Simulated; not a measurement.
# Rh10Hf6, PBE: a self-consistent calculation at fixed positions

Program: an electronic-structure code (development build), plane waves with its own PAW datasets. The cell matches entry 1523697 of the Crystallography Open Database, at 0.996 times its volume per atom.

## Input

Lengths are in Å, energies in eV and positions fractional. Keys for the starting density, mixing and convergence are left out.

```yaml
crystal:
  lattice:
    - [5.573353, 0.0, 0.0]
    - [0.0, 10.717218, 0.0]
    - [0.0, 0.0, 4.244937]
  atoms:
    - { symbol: Rh, position: [0.303, 0.383, 0.5] }
    - { symbol: Rh, position: [0.697, 0.617, 0.5] }
    - { symbol: Rh, position: [0.803, 0.117, 0.5] }
    - { symbol: Rh, position: [0.197, 0.883, 0.5] }
    - { symbol: Hf, position: [0.0, 0.0, 0.0] }
    - { symbol: Hf, position: [0.5, 0.5, 0.0] }
    - { symbol: Hf, position: [0.353, 0.132, 0.5] }
    - { symbol: Hf, position: [0.647, 0.868, 0.5] }
    - { symbol: Hf, position: [0.853, 0.368, 0.5] }
    - { symbol: Hf, position: [0.147, 0.632, 0.5] }
    - { symbol: Rh, position: [0.0, 0.5, 0.0] }
    - { symbol: Rh, position: [0.5, 0.0, 0.0] }
    - { symbol: Rh, position: [0.119, 0.229, 0.0] }
    - { symbol: Rh, position: [0.881, 0.771, 0.0] }
    - { symbol: Rh, position: [0.619, 0.271, 0.0] }
    - { symbol: Rh, position: [0.381, 0.729, 0.0] }
kpoints:
  mp_grid: { grid: [3, 2, 4], shift: [0.5, 0.0, 0.5] }
magnetization:
  spin_polarized: false
scf:
  occupations: { method: fermi_dirac }
  lower_state_search: "off"
hamiltonian:
  pseudopotentials: { kind: paw }
  xc: pbe
basis:
  ecutwfc: 420
```

## Result

- Free energy: -158369.9105 eV per cell, -9898.1194 eV per atom (its zero depends on the PAW datasets)
- Energy extrapolated to zero smearing: -158369.8374 eV per cell
- Valence electrons: 326
- k-points at the start of the run: 8
- Spin: not polarised

Electrons near each atom are the smooth valence density's integral over a sphere (radii in Å: Rh 1.40, Hf 1.40). The spheres may overlap, only waves up to 11 Å⁻¹ are summed, and the values aren't ionic charges.

| Atom | Electrons |
|---|---|
| Rh 1 | 16.53 |
| Rh 2 | 16.53 |
| Rh 3 | 16.53 |
| Rh 4 | 16.53 |
| Hf 5 | 24.33 |
| Hf 6 | 24.33 |
| Hf 7 | 24.27 |
| Hf 8 | 24.27 |
| Hf 9 | 24.27 |
| Hf 10 | 24.27 |
| Rh 11 | 16.50 |
| Rh 12 | 16.50 |
| Rh 13 | 16.43 |
| Rh 14 | 16.43 |
| Rh 15 | 16.43 |
| Rh 16 | 16.43 |

Long-wave Fourier components of the smooth valence density, as its integral over the cell times exp(-iG·r), in electrons:

| h k l | d, Å | Re | Im |
|---|---|---|---|
| 0 2 0 | 5.359 | 15.8 | 0.00 |
| 1 1 0 | 4.945 | -0.95 | 0.00 |
| 1 -1 0 | 4.945 | -0.95 | 0.00 |
| 0 0 1 | 4.245 | -14.9 | 0.00 |
| 1 2 0 | 3.863 | -24.7 | 0.00 |
| 1 -2 0 | 3.863 | 24.7 | 0.00 |
| 0 2 1 | 3.327 | 17.2 | 0.00 |
| 0 2 -1 | 3.327 | 17.2 | 0.00 |
| 1 1 1 | 3.221 | 36.8 | 0.00 |
| 1 1 -1 | 3.221 | 36.8 | 0.00 |
| 1 -1 1 | 3.221 | 36.8 | 0.00 |
| 1 -1 -1 | 3.221 | 36.8 | 0.00 |
| 1 3 0 | 3.008 | 26.1 | 0.00 |
| 1 -3 0 | 3.008 | 26.1 | 0.00 |

This state isn't known to be the ground state.
